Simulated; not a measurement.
# P2ZrH2O6, r2SCAN: a self-consistent calculation at fixed positions

Program: an electronic-structure code (development build), plane waves with its own PAW datasets. The cell is strained, with displaced atoms. It was generated, and needn't be a real material.

## Input

Lengths are in Å, energies in eV and positions fractional. Keys for the starting density, mixing and convergence are left out.

```yaml
crystal:
  lattice:
    - [5.500697, 0.029137, -0.031128]
    - [-2.725115, 4.758448, 0.087139]
    - [-0.032053, 0.085104, 5.506013]
  atoms:
    - { symbol: P, position: [0.337508, 0.66855, 0.300195] }
    - { symbol: P, position: [0.673868, 0.34694, 0.709914] }
    - { symbol: Zr, position: [0.006816, 0.009154, 0.007435] }
    - { symbol: H, position: [0.337014, 0.689443, 0.552926] }
    - { symbol: H, position: [0.669217, 0.326772, 0.451129] }
    - { symbol: O, position: [0.184841, 0.814245, 0.220461] }
    - { symbol: O, position: [0.180437, 0.355121, 0.199589] }
    - { symbol: O, position: [0.634571, 0.826749, 0.220351] }
    - { symbol: O, position: [0.815283, 0.184131, 0.79041] }
    - { symbol: O, position: [0.810476, 0.636831, 0.792879] }
    - { symbol: O, position: [0.361304, 0.192816, 0.773547] }
kpoints:
  mp_grid: { grid: [4, 4, 3], shift: [0.5, 0.5, 0.0] }
magnetization:
  spin_polarized: false
scf:
  occupations: { method: methfessel_paxton, width: 0.1776 }
  lower_state_search: "off"
hamiltonian:
  pseudopotentials: { kind: paw }
  xc: r2scan
basis:
  ecutwfc: 500
```

## Result

- Free energy: -9165.9964 eV per cell, -833.2724 eV per atom (its zero depends on the PAW datasets)
- Energy extrapolated to zero smearing: -9165.9964 eV per cell
- Valence electrons: 60
- k-points at the start of the run: 24
- Spin: not polarised

Electrons near each atom are the smooth valence density's integral over a sphere (radii in Å: P 1.39, Zr 1.40, H 0.66, O 0.95). The spheres may overlap, only waves up to 11 Å⁻¹ are summed, and the values aren't ionic charges.

| Atom | Electrons |
|---|---|
| P 1 | 8.89 |
| P 2 | 9.19 |
| Zr 3 | 10.12 |
| H 4 | 0.77 |
| H 5 | 0.76 |
| O 6 | 6.03 |
| O 7 | 5.90 |
| O 8 | 6.00 |
| O 9 | 6.00 |
| O 10 | 6.01 |
| O 11 | 5.94 |

Long-wave Fourier components of the smooth valence density, as the integral over the cell of the density times exp(-iG·r), in electrons:

| h k l | d, Å | Re | Im |
|---|---|---|---|
| 0 0 1 | 5.504 | 12.9 | -0.27 |
| 1 0 0 | 4.788 | 6.14 | -0.18 |
| 0 1 0 | 4.771 | 6.39 | -0.76 |
| 1 -1 0 | 4.743 | 6.72 | 0.42 |
| 0 1 1 | 3.661 | 21.6 | -2.26 |
| 1 -1 -1 | 3.639 | -4.70 | 0.20 |
| 1 0 1 | 3.622 | -4.30 | -0.40 |
| 1 0 -1 | 3.603 | 22.5 | 0.42 |
| 0 1 -1 | 3.552 | -5.71 | 0.33 |
| 1 -1 1 | 3.549 | 21.9 | 1.26 |
| 1 1 0 | 2.767 | 1.07 | -0.91 |
| 0 0 2 | 2.752 | -18.5 | -0.51 |
| 2 -1 0 | 2.750 | 1.13 | -0.61 |
| 1 -2 0 | 2.741 | 0.88 | 2.11 |

This state isn't known to be the ground state.
